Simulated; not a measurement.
# Ga2Ca2N2, PBEsol: a self-consistent calculation at fixed positions

Program: an electronic-structure code (development build), plane waves with its own PAW datasets. The cell is disordered. It was generated, and needn't be a real material.

## Input

Lengths are in Å, energies in eV and positions fractional. Keys for the starting density, mixing and convergence are left out.

```yaml
crystal:
  lattice:
    - [5.206455, 0.742616, -1.114424]
    - [-0.099905, 4.495684, -0.548522]
    - [-0.264651, -0.052372, 4.396959]
  atoms:
    - { symbol: Ga, position: [0.80483, 0.898868, 0.470608] }
    - { symbol: Ga, position: [0.497016, 0.521841, 0.354619] }
    - { symbol: Ca, position: [0.006759, 0.328874, 0.242904] }
    - { symbol: Ca, position: [0.397088, 0.046175, 0.83226] }
    - { symbol: "N", position: [0.757882, 0.638119, 0.817402] }
    - { symbol: "N", position: [0.152609, 0.63651, 0.903736] }
kpoints:
  mp_grid: { grid: [4, 4, 4], shift: [0.0, 0.0, 0.5] }
magnetization:
  spin_polarized: false
scf:
  occupations: { method: fermi_dirac }
  lower_state_search: "off"
hamiltonian:
  pseudopotentials: { kind: paw }
  xc: pbesol
basis:
  ecutwfc: 420
```

## Result

- Free energy: -11829.0982 eV per cell, -1971.5164 eV per atom (its zero depends on the PAW datasets)
- Energy extrapolated to zero smearing: -11829.0578 eV per cell
- Valence electrons: 56
- k-points at the start of the run: 32
- Spin: not polarised

Electrons near each atom are the smooth valence density's integral over a sphere (radii in Å: Ga 1.40, Ca 1.40, N 1.02). The spheres may overlap, only waves up to 11 Å⁻¹ are summed, and the values aren't ionic charges.

| Atom | Electrons |
|---|---|
| Ga 1 | 12.16 |
| Ga 2 | 12.14 |
| Ca 3 | 8.63 |
| Ca 4 | 8.55 |
| N 5 | 4.55 |
| N 6 | 4.45 |

Long-wave Fourier components of the smooth valence density, as its integral over the cell times exp(-iG·r), in electrons:

| h k l | d, Å | Re | Im |
|---|---|---|---|
| 1 0 0 | 5.149 | -3.13 | 6.11 |
| 0 1 0 | 4.463 | -4.02 | 5.76 |
| 0 0 1 | 4.225 | -7.91 | -5.21 |
| 1 0 -1 | 3.767 | -0.72 | -9.91 |
| 1 1 0 | 3.574 | -4.35 | 2.01 |
| 0 1 -1 | 3.231 | 3.73 | -14.3 |
| 1 -1 0 | 3.202 | 10.0 | 5.20 |
| 1 1 -1 | 3.152 | -4.04 | 3.10 |
| 0 1 1 | 2.928 | -7.14 | 5.95 |
| 1 0 1 | 2.924 | 4.81 | -12.3 |
| 1 -1 -1 | 2.666 | -26.7 | 0.18 |
| 2 0 0 | 2.575 | 4.14 | 7.38 |
| 2 0 -1 | 2.497 | 1.93 | 6.85 |
| 1 -1 1 | 2.451 | -3.53 | -15.0 |

This state isn't known to be the ground state.
